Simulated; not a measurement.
# Lu3, PBE: a self-consistent calculation at fixed positions

Program: an electronic-structure code (development build), plane waves with its own PAW datasets. The cell is a crystal's, with a point defect. It was generated, and needn't be a real material.

## Input

Lengths are in Å, energies in eV and positions fractional. Keys for the starting density, mixing and convergence are left out.

```yaml
crystal:
  lattice:
    - [5.296699, 3.067595, -0.041352]
    - [-1.729078, 3.004396, -0.014011]
    - [1.76213, 2.997819, 5.594452]
  atoms:
    - { symbol: Lu, position: [0.005739, 0.449959, 0.252937] }
    - { symbol: Lu, position: [0.507094, 0.825762, 0.286421] }
    - { symbol: Lu, position: [0.946881, 0.565658, 0.814879] }
kpoints:
  mp_grid: { grid: [4, 5, 3], shift: [0.0, 0.0, 0.5] }
magnetization:
  spin_polarized: false
scf:
  occupations: { method: fermi_dirac }
  lower_state_search: "off"
hamiltonian:
  pseudopotentials: { kind: paw }
  xc: pbe
basis:
  ecutwfc: 420
```

## Result

- Free energy: -44195.0237 eV per cell, -14731.6746 eV per atom (its zero depends on the PAW datasets)
- Energy extrapolated to zero smearing: -44194.9307 eV per cell
- Valence electrons: 75
- k-points at the start of the run: 31
- Spin: not polarised

Electrons near each atom are the smooth valence density's integral over a sphere (radii in Å: Lu 1.40). The spheres may overlap, only waves up to 11 Å⁻¹ are summed, and the values aren't ionic charges.

| Atom | Electrons |
|---|---|
| Lu 1 | 22.80 |
| Lu 2 | 22.78 |
| Lu 3 | 22.78 |

Long-wave Fourier components of the smooth valence density, as its integral over the cell times exp(-iG·r), in electrons:

| h k l | d, Å | Re | Im |
|---|---|---|---|
| 0 0 1 | 5.622 | 3.39 | -23.1 |
| 1 0 0 | 5.406 | 20.5 | 7.34 |
| 1 0 1 | 5.345 | 6.33 | 20.8 |
| 0 1 0 | 3.320 | -25.3 | 17.6 |
| 0 1 1 | 3.305 | -4.68 | -6.65 |
| 1 0 -1 | 3.216 | 15.4 | -12.5 |
| 1 0 2 | 3.177 | -17.4 | 0.88 |
| 2 0 1 | 3.060 | -11.4 | -16.6 |
| 1 1 1 | 3.020 | -24.9 | 13.0 |
| 1 -1 0 | 3.013 | -35.7 | 9.67 |
| 0 0 2 | 2.811 | -42.6 | 19.8 |
| 2 0 0 | 2.703 | 44.7 | 7.40 |
| 1 1 0 | 2.675 | -39.2 | -17.0 |
| 2 0 2 | 2.673 | -45.3 | 12.5 |

This state isn't known to be the ground state.
